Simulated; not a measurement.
# Ga4Cl7H4, r2SCAN: a self-consistent calculation at fixed positions

Program: an electronic-structure code (development build), plane waves with its own PAW datasets. The cell is a crystal's, with a point defect. It was generated, and needn't be a real material.

## Input

Lengths are in Å, energies in eV and positions fractional. Keys for the starting density, mixing and convergence are left out.

```yaml
crystal:
  lattice:
    - [6.071519, -0.048494, -0.001898]
    - [3.082405, -6.124442, 0.047632]
    - [0.597577, 0.075701, -9.792928]
  atoms:
    - { symbol: Ga, position: [0.331194, 0.738864, 0.421522] }
    - { symbol: Ga, position: [0.935999, 0.735862, 0.08614] }
    - { symbol: Ga, position: [0.660972, 0.275945, 0.581911] }
    - { symbol: Ga, position: [0.06353, 0.26536, 0.920373] }
    - { symbol: Cl, position: [0.244843, 0.786055, 0.084509] }
    - { symbol: Cl, position: [0.032949, 0.222821, 0.589514] }
    - { symbol: Cl, position: [0.746062, 0.220326, 0.915979] }
    - { symbol: Cl, position: [0.44403, 0.622699, 0.638273] }
    - { symbol: Cl, position: [0.929957, 0.635038, 0.864057] }
    - { symbol: Cl, position: [0.560924, 0.375835, 0.355648] }
    - { symbol: Cl, position: [0.072714, 0.366831, 0.140697] }
    - { symbol: H, position: [0.418403, 0.87825, 0.371903] }
    - { symbol: H, position: [0.686773, 0.887589, 0.136249] }
    - { symbol: H, position: [0.58253, 0.115102, 0.638386] }
    - { symbol: H, position: [0.305535, 0.128036, 0.866297] }
kpoints:
  mp_grid: { grid: [4, 3, 2], shift: [0.5, 0.0, 0.5] }
magnetization:
  spin_polarized: false
scf:
  occupations: { method: cold, width: 0.0674 }
  lower_state_search: "off"
hamiltonian:
  pseudopotentials: { kind: paw }
  xc: r2scan
total_charge: -1
basis:
  ecutwfc: 500
```

## Result

- Free energy: -22815.2321 eV per cell, -1521.0155 eV per atom (its zero depends on the PAW datasets)
- Energy extrapolated to zero smearing: -22815.2321 eV per cell
- Valence electrons: 106
- k-points at the start of the run: 12
- Spin: not polarised

Electrons near each atom are the smooth valence density's integral over a sphere (radii in Å: Ga 1.40, Cl 1.28, H 0.66). The spheres may overlap, only waves up to 11 Å⁻¹ are summed, and the values aren't ionic charges.

| Atom | Electrons |
|---|---|
| Ga 1 | 12.44 |
| Ga 2 | 12.58 |
| Ga 3 | 12.55 |
| Ga 4 | 12.57 |
| Cl 5 | 6.35 |
| Cl 6 | 6.31 |
| Cl 7 | 6.33 |
| Cl 8 | 6.36 |
| Cl 9 | 6.29 |
| Cl 10 | 6.30 |
| Cl 11 | 6.29 |
| H 12 | 0.81 |
| H 13 | 0.72 |
| H 14 | 0.71 |
| H 15 | 0.76 |

Long-wave Fourier components of the smooth valence density, as its integral over the cell times exp(-iG·r), in electrons:

| h k l | d, Å | Re | Im |
|---|---|---|---|
| 0 0 1 | 9.792 | 5.42 | 2.87 |
| 0 1 0 | 6.099 | -14.9 | -5.46 |
| 1 1 0 | 5.463 | 18.9 | -5.84 |
| 1 0 0 | 5.391 | 12.3 | -1.51 |
| 0 1 -1 | 5.215 | -17.9 | 3.91 |
| 0 1 1 | 5.140 | 21.4 | 3.75 |
| 0 0 2 | 4.896 | 26.1 | -5.23 |
| 1 1 1 | 4.872 | -23.9 | 5.32 |
| 1 0 1 | 4.851 | 25.9 | 3.33 |
| 1 1 -1 | 4.676 | -36.6 | 4.82 |
| 1 0 -1 | 4.604 | 44.5 | -0.62 |
| 0 1 -2 | 3.849 | -2.31 | -1.62 |
| 0 1 2 | 3.788 | 4.43 | -1.54 |
| 1 0 2 | 3.741 | 14.6 | -5.17 |

This state isn't known to be the ground state.
